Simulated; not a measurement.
# Cs2La2Pb2Se6, PBE: a self-consistent calculation at fixed positions

Program: an electronic-structure code (development build), plane waves with its own PAW datasets. The cell is a known structure type with other elements put in, then strained and with its atoms displaced. It was generated, and needn't be a real material.

## Input

Lengths are in Å, energies in eV and positions fractional. Keys for the starting density, mixing and convergence are left out.

```yaml
crystal:
  lattice:
    - [4.457604, -0.010419, -0.020238]
    - [2.248064, -8.195211, -0.052044]
    - [0.052514, -0.058845, -11.490963]
  atoms:
    - { symbol: Cs, position: [0.761473, 0.511861, 0.746831] }
    - { symbol: Cs, position: [0.252344, 0.472543, 0.261657] }
    - { symbol: La, position: [0.002083, 0.998055, 0.996717] }
    - { symbol: La, position: [0.985934, 0.004587, 0.497032] }
    - { symbol: Pb, position: [0.491032, 0.092723, 0.742548] }
    - { symbol: Pb, position: [0.535808, 0.916289, 0.249152] }
    - { symbol: Se, position: [0.380265, 0.24229, 0.9487] }
    - { symbol: Se, position: [0.628075, 0.755796, 0.451236] }
    - { symbol: Se, position: [0.587461, 0.757852, 0.034062] }
    - { symbol: Se, position: [0.375268, 0.24966, 0.541743] }
    - { symbol: Se, position: [0.049543, 0.886099, 0.746483] }
    - { symbol: Se, position: [0.976854, 0.126636, 0.246764] }
kpoints:
  mp_grid: { grid: [4, 3, 2], shift: [0.0, 0.0, 0.5] }
magnetization:
  spin_polarized: false
scf:
  occupations: { method: fermi_dirac }
  lower_state_search: "off"
hamiltonian:
  pseudopotentials: { kind: paw }
  xc: pbe
basis:
  ecutwfc: 420
```

## Result

- Free energy: -80482.5211 eV per cell, -6706.8768 eV per atom (its zero depends on the PAW datasets)
- Energy extrapolated to zero smearing: -80482.5117 eV per cell
- Valence electrons: 164
- k-points at the start of the run: 12
- Spin: not polarised

Electrons near each atom are the smooth valence density's integral over a sphere (radii in Å: Cs 1.40, La 1.40, Pb 1.40, Se 1.40). The spheres may overlap, only waves up to 11 Å⁻¹ are summed, and the values aren't ionic charges.

| Atom | Electrons |
|---|---|
| Cs 1 | 6.68 |
| Cs 2 | 6.68 |
| La 3 | 8.19 |
| La 4 | 8.18 |
| Pb 5 | 12.19 |
| Pb 6 | 12.13 |
| Se 7 | 15.06 |
| Se 8 | 15.06 |
| Se 9 | 15.04 |
| Se 10 | 15.09 |
| Se 11 | 15.11 |
| Se 12 | 15.10 |

Long-wave Fourier components of the smooth valence density, as its integral over the cell times exp(-iG·r), in electrons:

| h k l | d, Å | Re | Im |
|---|---|---|---|
| 0 0 1 | 11.490 | -1.20 | 0.99 |
| 0 1 0 | 8.190 | 49.2 | -2.38 |
| 0 1 1 | 6.701 | 7.82 | 1.26 |
| 0 1 -1 | 6.637 | -5.73 | 0.68 |
| 0 0 2 | 5.745 | 0.64 | 2.63 |
| 0 1 2 | 4.726 | -12.5 | 1.14 |
| 0 1 -2 | 4.681 | -10.3 | 3.93 |
| 1 1 0 | 4.306 | -20.6 | -1.54 |
| 1 0 0 | 4.296 | -20.6 | -1.95 |
| 0 2 0 | 4.095 | -20.0 | 1.01 |
| 1 1 1 | 4.048 | -18.6 | -1.98 |
| 1 0 1 | 4.032 | 6.50 | -2.65 |
| 1 1 -1 | 4.017 | 23.5 | -5.28 |
| 1 0 -1 | 4.016 | -10.4 | -1.43 |

This state isn't known to be the ground state.
